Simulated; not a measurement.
# Se2InFe2, PBE: a self-consistent calculation at fixed positions

Program: an electronic-structure code (development build), plane waves with its own PAW datasets. The cell is a known structure type with other elements put in, at an estimated volume. It was generated, and needn't be a real material.

## Input

Lengths are in Å, energies in eV and positions fractional. Keys for the starting density, mixing and convergence are left out.

```yaml
crystal:
  lattice:
    - [0.0, 3.919172, 0.0]
    - [3.919172, 0.0, 0.0]
    - [1.959586, 1.959586, -6.760269]
  atoms:
    - { symbol: Se, position: [0.36, 0.36, 0.28] }
    - { symbol: Se, position: [0.64, 0.64, 0.72] }
    - { symbol: In, position: [0.0, 0.0, 0.0] }
    - { symbol: Fe, position: [0.75, 0.25, 0.5] }
    - { symbol: Fe, position: [0.25, 0.75, 0.5] }
kpoints:
  mp_grid: { grid: [5, 5, 3], shift: [0.5, 0.5, 0.5] }
magnetization:
  spin_polarized: false
scf:
  occupations: { method: cold, width: 0.0856 }
  lower_state_search: "off"
hamiltonian:
  pseudopotentials: { kind: paw }
  xc: pbe
basis:
  ecutwfc: 420
```

## Result

- Free energy: -25496.9983 eV per cell, -5099.3997 eV per atom (its zero depends on the PAW datasets)
- Energy extrapolated to zero smearing: -25497.0003 eV per cell
- Valence electrons: 77
- k-points at the start of the run: 24
- Spin: not polarised

Electrons near each atom are the smooth valence density's integral over a sphere (radii in Å: Se 1.40, In 1.40, Fe 1.40). The spheres may overlap, only waves up to 11 Å⁻¹ are summed, and the values aren't ionic charges.

| Atom | Electrons |
|---|---|
| Se 1 | 15.08 |
| Se 2 | 15.08 |
| In 3 | 11.23 |
| Fe 4 | 15.66 |
| Fe 5 | 15.66 |

Long-wave Fourier components of the smooth valence density, as its integral over the cell times exp(-iG·r), in electrons:

| h k l | d, Å | Re | Im |
|---|---|---|---|
| 0 0 1 | 6.760 | -23.8 | 0.00 |
| 0 1 0 | 3.764 | -6.77 | 0.00 |
| 0 1 1 | 3.764 | -6.77 | 0.00 |
| 1 0 0 | 3.764 | -6.77 | 0.00 |
| 1 0 1 | 3.764 | -6.77 | 0.00 |
| 0 0 2 | 3.380 | 11.0 | 0.00 |
| 0 1 2 | 2.957 | 26.2 | 0.00 |
| 0 1 -1 | 2.957 | 26.2 | 0.00 |
| 1 0 2 | 2.957 | 26.2 | 0.00 |
| 1 0 -1 | 2.957 | 26.2 | 0.00 |
| 1 1 1 | 2.771 | 5.80 | 0.00 |
| 1 -1 0 | 2.771 | 5.80 | 0.00 |
| 1 1 0 | 2.564 | 23.6 | 0.00 |
| 1 1 2 | 2.564 | 23.6 | 0.00 |

This state isn't known to be the ground state.
